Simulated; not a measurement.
# Al2C2Pd, r2SCANh: a self-consistent calculation at fixed positions

Program: an electronic-structure code (development build), plane waves with its own PAW datasets. The cell is a known structure type with other elements put in, at an estimated volume. It was generated, and needn't be a real material.

## Input

Lengths are in Å, energies in eV and positions fractional. Keys for the starting density, mixing and convergence are left out.

```yaml
crystal:
  lattice:
    - [3.38836, 0.0, 0.0]
    - [-1.69418, 2.934408, 0.0]
    - [0.0, 0.0, 5.836567]
  atoms:
    - { symbol: Al, position: [0.33333, 0.66667, 0.3773] }
    - { symbol: Al, position: [0.66667, 0.33333, 0.6227] }
    - { symbol: C, position: [0.33333, 0.66667, 0.7346] }
    - { symbol: C, position: [0.66667, 0.33333, 0.2654] }
    - { symbol: Pd, position: [0.0, 0.0, 0.0] }
kpoints:
  mp_grid: { grid: [4, 4, 2], shift: [0, 0, 0] }
magnetization:
  spin_polarized: false
scf:
  occupations: { method: fermi_dirac }
hamiltonian:
  pseudopotentials: { kind: paw }
  xc: r2scanh
basis:
  ecutwfc: 500
```

## Result

The hybrid ran on the mesh above. Its free energy and density were then corrected to a 6×6×3 mesh, by adding the change that an r2SCAN run showed between the two meshes.

- Free energy: -8566.3042 eV per cell, -1713.2608 eV per atom (its zero depends on the PAW datasets)
- Valence electrons: 32
- k-points at the start of the run: 8
- Spin: not polarised

Electrons near each atom are the smooth valence density's integral over a sphere (radii in Å: Al 1.40, C 1.06, Pd 1.40). The spheres may overlap, only waves up to 11 Å⁻¹ are summed, and the values aren't ionic charges.

| Atom | Electrons |
|---|---|
| Al 1 | 3.02 |
| Al 2 | 3.02 |
| C 3 | 3.84 |
| C 4 | 3.84 |
| Pd 5 | 17.15 |

Long-wave Fourier components of the smooth valence density, as its integral over the cell times exp(-iG·r), in electrons:

| h k l | d, Å | Re | Im |
|---|---|---|---|
| 0 0 1 | 5.837 | 12.4 | 0.00 |
| 1 0 0 | 2.934 | 8.60 | 0.00 |
| 0 1 0 | 2.934 | 8.60 | 0.00 |
| 1 -1 0 | 2.934 | 8.60 | 0.00 |
| 0 0 2 | 2.918 | 6.84 | 0.00 |
| 1 0 1 | 2.622 | 14.1 | 0.00 |
| 1 0 -1 | 2.622 | 7.55 | 0.00 |
| 0 1 1 | 2.622 | 7.55 | 0.00 |
| 0 1 -1 | 2.622 | 14.1 | 0.00 |
| 1 -1 1 | 2.622 | 7.55 | 0.00 |
| 1 -1 -1 | 2.622 | 14.1 | 0.00 |
| 0 1 2 | 2.069 | 9.74 | 0.00 |
| 0 1 -2 | 2.069 | 8.28 | 0.00 |
| 1 0 2 | 2.069 | 8.28 | 0.00 |

This state isn't known to be the ground state.
